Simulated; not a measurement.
# Os4Th2, a composed functional: a self-consistent calculation at fixed positions

Program: an electronic-structure code (development build), plane waves with its own PAW datasets. The cell is strained, with displaced atoms. It was generated, and needn't be a real material.

## Input

Lengths are in Å, energies in eV and positions fractional. Keys for the starting density, mixing and convergence are left out.

```yaml
crystal:
  lattice:
    - [-0.034478, 3.831458, 3.899095]
    - [3.791245, -0.021736, 3.886353]
    - [3.75137, 3.778842, 0.018138]
  atoms:
    - { symbol: Os, position: [0.612561, 0.605465, 0.613804] }
    - { symbol: Os, position: [0.082893, 0.637738, 0.629114] }
    - { symbol: Os, position: [0.64755, 0.610239, 0.110233] }
    - { symbol: Os, position: [0.624078, 0.096429, 0.6518] }
    - { symbol: Th, position: [0.976954, 0.012322, 8.4e-05] }
    - { symbol: Th, position: [0.256845, 0.266714, 0.207398] }
kpoints:
  mp_grid: { grid: [4, 4, 4], shift: [0.5, 0.5, 0.0] }
magnetization:
  spin_polarized: false
scf:
  occupations: { method: fermi_dirac }
  lower_state_search: "off"
hamiltonian:
  pseudopotentials: { kind: paw }
  xc: { exchange: r2scan, correlation: pbe }
basis:
  ecutwfc: 500
```

## Result

- Free energy: -72067.6208 eV per cell, -12011.2701 eV per atom (its zero depends on the PAW datasets)
- Energy extrapolated to zero smearing: -72067.5546 eV per cell
- Valence electrons: 88
- k-points at the start of the run: 32
- Spin: not polarised

Electrons near each atom are the smooth valence density's integral over a sphere (radii in Å: Os 1.40, Th 1.40). The spheres may overlap, only waves up to 11 Å⁻¹ are summed, and the values aren't ionic charges.

| Atom | Electrons |
|---|---|
| Os 1 | 15.08 |
| Os 2 | 15.14 |
| Os 3 | 15.17 |
| Os 4 | 15.15 |
| Th 5 | 8.74 |
| Th 6 | 8.75 |

Long-wave Fourier components of the smooth valence density, as its integral over the cell times exp(-iG·r), in electrons:

| h k l | d, Å | Re | Im |
|---|---|---|---|
| 1 0 0 | 4.460 | -8.20 | 14.4 |
| 0 1 0 | 4.441 | -10.8 | 10.2 |
| 1 1 1 | 4.405 | -11.8 | -9.74 |
| 0 0 1 | 4.378 | -6.56 | 12.4 |
| 1 1 0 | 3.884 | -2.41 | 1.15 |
| 1 0 1 | 3.815 | -2.18 | -0.54 |
| 0 1 1 | 3.788 | -1.16 | -1.33 |
| 2 1 1 | 2.733 | 7.13 | -6.04 |
| 1 -1 0 | 2.715 | 6.17 | -2.77 |
| 1 2 1 | 2.714 | 6.57 | -3.05 |
| 0 1 -1 | 2.711 | 6.11 | -4.20 |
| 1 0 -1 | 2.710 | 6.11 | 0.53 |
| 1 1 2 | 2.662 | 5.73 | -2.69 |
| 2 1 0 | 2.341 | 9.46 | 12.7 |

This state isn't known to be the ground state.
